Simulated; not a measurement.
# NaYbS2, PBE: a self-consistent calculation at fixed positions

Program: an electronic-structure code (development build), plane waves with its own PAW datasets. The cell is a known structure type with other elements put in, at an estimated volume. It was generated, and needn't be a real material.

## Input

Lengths are in Å, energies in eV and positions fractional. Keys for the starting density, mixing and convergence are left out.

```yaml
crystal:
  lattice:
    - [1.953259, 3.383142, 0.0]
    - [-1.953259, 3.383142, 0.0]
    - [0.0, -2.255425, 6.667504]
  atoms:
    - { symbol: Na, position: [0.0, 0.0, 0.0] }
    - { symbol: Yb, position: [0.5, 0.5, 0.5] }
    - { symbol: S, position: [0.24238, 0.24238, 0.72714] }
    - { symbol: S, position: [0.75762, 0.75762, 0.27286] }
kpoints:
  mp_grid: { grid: [5, 5, 3], shift: [0.5, 0.5, 0.5] }
magnetization:
  spin_polarized: false
scf:
  occupations: { method: fermi_dirac }
  lower_state_search: "off"
hamiltonian:
  pseudopotentials: { kind: paw }
  xc: pbe
basis:
  ecutwfc: 420
```

## Result

- Free energy: -17091.9130 eV per cell, -4272.9782 eV per atom (its zero depends on the PAW datasets)
- Energy extrapolated to zero smearing: -17091.8128 eV per cell
- Valence electrons: 45
- k-points at the start of the run: 24
- Spin: not polarised

Electrons near each atom are the smooth valence density's integral over a sphere (radii in Å: Na 1.40, Yb 1.40, S 1.32). The spheres may overlap, only waves up to 11 Å⁻¹ are summed, and the values aren't ionic charges.

| Atom | Electrons |
|---|---|
| Na 1 | 8.26 |
| Yb 2 | 22.02 |
| S 3 | 5.37 |
| S 4 | 5.37 |

Long-wave Fourier components of the smooth valence density, as the integral over the cell of the density times exp(-iG·r), in electrons:

| h k l | d, Å | Re | Im |
|---|---|---|---|
| 0 0 1 | 6.668 | -15.0 | 0.00 |
| 0 1 0 | 3.336 | -10.1 | 0.00 |
| 1 1 -1 | 3.336 | -10.1 | 0.00 |
| 1 0 0 | 3.336 | -10.1 | 0.00 |
| 0 0 2 | 3.334 | 18.2 | 0.00 |
| 0 1 -1 | 3.205 | 17.9 | 0.00 |
| 1 1 0 | 3.205 | 17.9 | 0.00 |
| 1 0 -1 | 3.205 | 17.9 | 0.00 |
| 0 1 1 | 2.802 | 26.8 | 0.00 |
| 1 0 1 | 2.802 | 26.8 | 0.00 |
| 1 1 -2 | 2.802 | 26.8 | 0.00 |
| 0 1 -2 | 2.583 | -7.66 | 0.00 |
| 1 0 -2 | 2.583 | -7.66 | 0.00 |
| 1 1 1 | 2.583 | -7.65 | 0.00 |

This state isn't known to be the ground state.
